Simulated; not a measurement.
# Rb2F6Ge, PBE: a self-consistent calculation at fixed positions

Program: an electronic-structure code (development build), plane waves with its own PAW datasets. The cell is strained, with displaced atoms. It was generated, and needn't be a real material.

## Input

Lengths are in Å, energies in eV and positions fractional. Keys for the starting density, mixing and convergence are left out.

```yaml
crystal:
  lattice:
    - [5.868126, 0.049474, -0.117304]
    - [-2.891217, 5.013205, 0.013237]
    - [-0.096544, -0.04316, 4.76949]
  atoms:
    - { symbol: Rb, position: [0.304545, 0.681185, 0.671034] }
    - { symbol: Rb, position: [0.688794, 0.347932, 0.298099] }
    - { symbol: F, position: [0.150858, 0.834226, 0.218417] }
    - { symbol: F, position: [0.139092, 0.288169, 0.204884] }
    - { symbol: F, position: [0.710887, 0.864405, 0.231603] }
    - { symbol: F, position: [0.845215, 0.134905, 0.759453] }
    - { symbol: F, position: [0.293406, 0.121472, 0.797685] }
    - { symbol: F, position: [0.852343, 0.754978, 0.772627] }
    - { symbol: Ge, position: [0.003017, 0.001408, 0.00752] }
kpoints:
  mp_grid: { grid: [4, 4, 4], shift: [0.0, 0.5, 0.0] }
magnetization:
  spin_polarized: false
scf:
  occupations: { method: fermi_dirac }
  lower_state_search: "off"
hamiltonian:
  pseudopotentials: { kind: paw }
  xc: pbe
basis:
  ecutwfc: 420
```

## Result

- Free energy: -15686.8551 eV per cell, -1742.9839 eV per atom (its zero depends on the PAW datasets)
- Energy extrapolated to zero smearing: -15686.8551 eV per cell
- Valence electrons: 74
- k-points at the start of the run: 32
- Spin: not polarised

Electrons near each atom are the smooth valence density's integral over a sphere (radii in Å: Rb 1.40, F 0.96, Ge 1.40). The spheres may overlap, only waves up to 11 Å⁻¹ are summed, and the values aren't ionic charges.

| Atom | Electrons |
|---|---|
| Rb 1 | 7.48 |
| Rb 2 | 7.46 |
| F 3 | 6.73 |
| F 4 | 6.79 |
| F 5 | 6.72 |
| F 6 | 6.74 |
| F 7 | 6.75 |
| F 8 | 6.85 |
| Ge 9 | 15.61 |

Long-wave Fourier components of the smooth valence density, as its integral over the cell times exp(-iG·r), in electrons:

| h k l | d, Å | Re | Im |
|---|---|---|---|
| 1 0 0 | 5.104 | 19.2 | 0.07 |
| 0 1 0 | 5.037 | 20.4 | 1.82 |
| 1 -1 0 | 5.032 | 15.1 | 0.47 |
| 0 0 1 | 4.766 | 13.5 | -0.90 |
| 1 0 -1 | 3.562 | 12.1 | -1.17 |
| 1 -1 -1 | 3.505 | 15.3 | -1.97 |
| 0 1 -1 | 3.493 | 15.5 | -4.89 |
| 0 1 1 | 3.432 | 12.6 | 1.40 |
| 1 -1 1 | 3.417 | 14.4 | -0.77 |
| 1 0 1 | 3.410 | 14.0 | -2.02 |
| 1 1 0 | 2.935 | 9.47 | 1.07 |
| 2 -1 0 | 2.932 | 6.64 | 4.28 |
| 1 -2 0 | 2.894 | 9.31 | -0.07 |
| 2 0 0 | 2.552 | -10.6 | -0.48 |

This state isn't known to be the ground state.
